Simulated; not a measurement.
# Si2Cu2Lu2, PBE with spin-orbit coupling: a self-consistent calculation at fixed positions

Program: an electronic-structure code (development build), plane waves with its own PAW datasets. The cell is a crystal's, with a point defect. It was generated, and needn't be a real material.

## Input

Lengths are in Å, energies in eV and positions fractional. Keys for the starting density, mixing and convergence are left out.

```yaml
crystal:
  lattice:
    - [2.066172, 3.408045, -0.034951]
    - [-2.082042, 3.417207, 0.02001]
    - [-0.093686, -0.014704, 7.131251]
  atoms:
    - { symbol: Si, position: [0.243594, 0.350083, 0.727819] }
    - { symbol: Cu, position: [0.69666, 0.678534, 0.240919] }
    - { symbol: Cu, position: [0.327364, 0.351328, 0.249469] }
    - { symbol: Si, position: [0.682995, 0.664929, 0.759169] }
    - { symbol: Lu, position: [0.890389, 0.09029, 0.997101] }
    - { symbol: Lu, position: [0.061158, 0.94647, 0.495058] }
kpoints:
  mp_grid: { grid: [5, 5, 3], shift: [0.0, 0.0, 0.5] }
magnetization:
  noncollinear: true
  spin_orbit: true
scf:
  occupations: { method: fermi_dirac, width: 0.0681 }
hamiltonian:
  pseudopotentials: { kind: paw_fr }
  xc: pbe
basis:
  ecutwfc: 420
```

## Result

- Free energy: -44022.2528 eV per cell, -7337.0421 eV per atom (its zero depends on the PAW datasets)
- Energy extrapolated to zero smearing: -44022.2278 eV per cell
- Valence electrons: 96
- k-points at the start of the run: 38
- Spin: spinor wavefunctions, with every site's spin moment under 0.01 μB

Electrons near each atom are the smooth valence density's integral over a sphere (radii in Å: Si 1.40, Cu 1.40, Lu 1.40). The spheres may overlap, only waves up to 11 Å⁻¹ are summed, and the values aren't ionic charges.

| Atom | Electrons |
|---|---|
| Si 1 | 3.89 |
| Cu 2 | 18.81 |
| Cu 3 | 18.81 |
| Si 4 | 3.90 |
| Lu 5 | 23.03 |
| Lu 6 | 23.01 |

Long-wave Fourier components of the smooth valence density, as the integral over the cell of the density times exp(-iG·r), in electrons:

| h k l | d, Å | Re | Im |
|---|---|---|---|
| 0 0 1 | 7.129 | 0.83 | -29.9 |
| 0 0 2 | 3.565 | 3.23 | -0.31 |
| 0 1 0 | 3.551 | 15.7 | -2.31 |
| 1 0 0 | 3.537 | 19.0 | 5.71 |
| 1 1 0 | 3.413 | 16.9 | 3.94 |
| 0 1 1 | 3.205 | -0.42 | -0.89 |
| 1 0 -1 | 3.200 | -3.68 | 7.84 |
| 0 1 -1 | 3.153 | -3.82 | -28.1 |
| 1 0 1 | 3.138 | -2.52 | 30.1 |
| 1 1 -1 | 3.083 | -3.81 | -12.6 |
| 1 1 1 | 3.073 | 2.57 | 17.1 |
| 1 0 -2 | 2.542 | 35.8 | 1.48 |
| 0 1 2 | 2.542 | 43.0 | -2.32 |
| 0 1 -2 | 2.491 | 40.0 | -6.48 |

This state isn't known to be the ground state.
